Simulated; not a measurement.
# PdPtF6, r2SCAN: a self-consistent calculation at fixed positions

Program: an electronic-structure code (development build), plane waves with its own PAW datasets. The cell is a slab in vacuum. It was generated, and needn't be a real material.

## Input

Lengths are in Å, energies in eV and positions fractional. Keys for the starting density, mixing and convergence are left out.

```yaml
crystal:
  lattice:
    - [5.661052, 0.0, 0.0]
    - [0.133921, 4.92541, 0.0]
    - [0.0, 0.0, 19.66590759]
  atoms:
    - { symbol: Pd, position: [0.873003, 0.838203, 0.46396446] }
    - { symbol: Pt, position: [0.382958, 0.334691, 0.46195298] }
    - { symbol: F, position: [0.551274, 0.028318, 0.49029308] }
    - { symbol: F, position: [0.694553, 0.48629, 0.4360399] }
    - { symbol: F, position: [0.427592, 0.497885, 0.55067075] }
    - { symbol: F, position: [0.197003, 0.65661, 0.43222007] }
    - { symbol: F, position: [0.077233, 0.183171, 0.4945546] }
    - { symbol: F, position: [0.931945, 0.678579, 0.56777993] }
kpoints:
  mp_grid: { grid: [3, 4, 1], shift: [0.0, 0.5, 0.0] }
magnetization:
  spin_polarized: false
scf:
  occupations: { method: fermi_dirac }
  lower_state_search: "off"
hamiltonian:
  pseudopotentials: { kind: paw }
  xc: r2scan
efield:
  axis: 3
  dipole_correction: true
basis:
  ecutwfc: 500
```

## Result

- Free energy: -24370.9547 eV per cell, -3046.3693 eV per atom (its zero depends on the PAW datasets)
- Energy extrapolated to zero smearing: -24370.8139 eV per cell
- Valence electrons: 78
- k-points at the start of the run: 6
- Spin: not polarised

Electrons near each atom are the smooth valence density's integral over a sphere (radii in Å: Pd 1.40, Pt 1.40, F 0.96). The spheres may overlap, only waves up to 11 Å⁻¹ are summed, and the values aren't ionic charges.

| Atom | Electrons |
|---|---|
| Pd 1 | 16.91 |
| Pt 2 | 17.29 |
| F 3 | 6.78 |
| F 4 | 6.71 |
| F 5 | 6.59 |
| F 6 | 6.73 |
| F 7 | 6.66 |
| F 8 | 6.51 |

Long-wave Fourier components of the smooth valence density, as the integral over the cell of the density times exp(-iG·r), in electrons:

| h k l | d, Å | Re | Im |
|---|---|---|---|
| 0 0 1 | 19.666 | -74.1 | -9.19 |
| 0 0 2 | 9.833 | 63.3 | 17.1 |
| 0 0 3 | 6.555 | -47.6 | -22.9 |
| 1 0 0 | 5.659 | -0.67 | -0.15 |
| 1 0 1 | 5.438 | 0.61 | 1.20 |
| 1 0 -1 | 5.438 | 1.11 | -0.84 |
| 0 1 0 | 4.925 | -9.80 | 3.89 |
| 0 0 4 | 4.917 | 29.8 | 26.0 |
| 1 0 2 | 4.905 | -1.06 | -1.97 |
| 1 0 -2 | 4.905 | -1.63 | 1.45 |
| 0 1 1 | 4.778 | 7.63 | -2.59 |
| 0 1 -1 | 4.778 | 9.02 | -3.33 |
| 0 1 2 | 4.404 | -2.97 | -0.01 |
| 0 1 -2 | 4.404 | -5.50 | 0.82 |

This state isn't known to be the ground state.
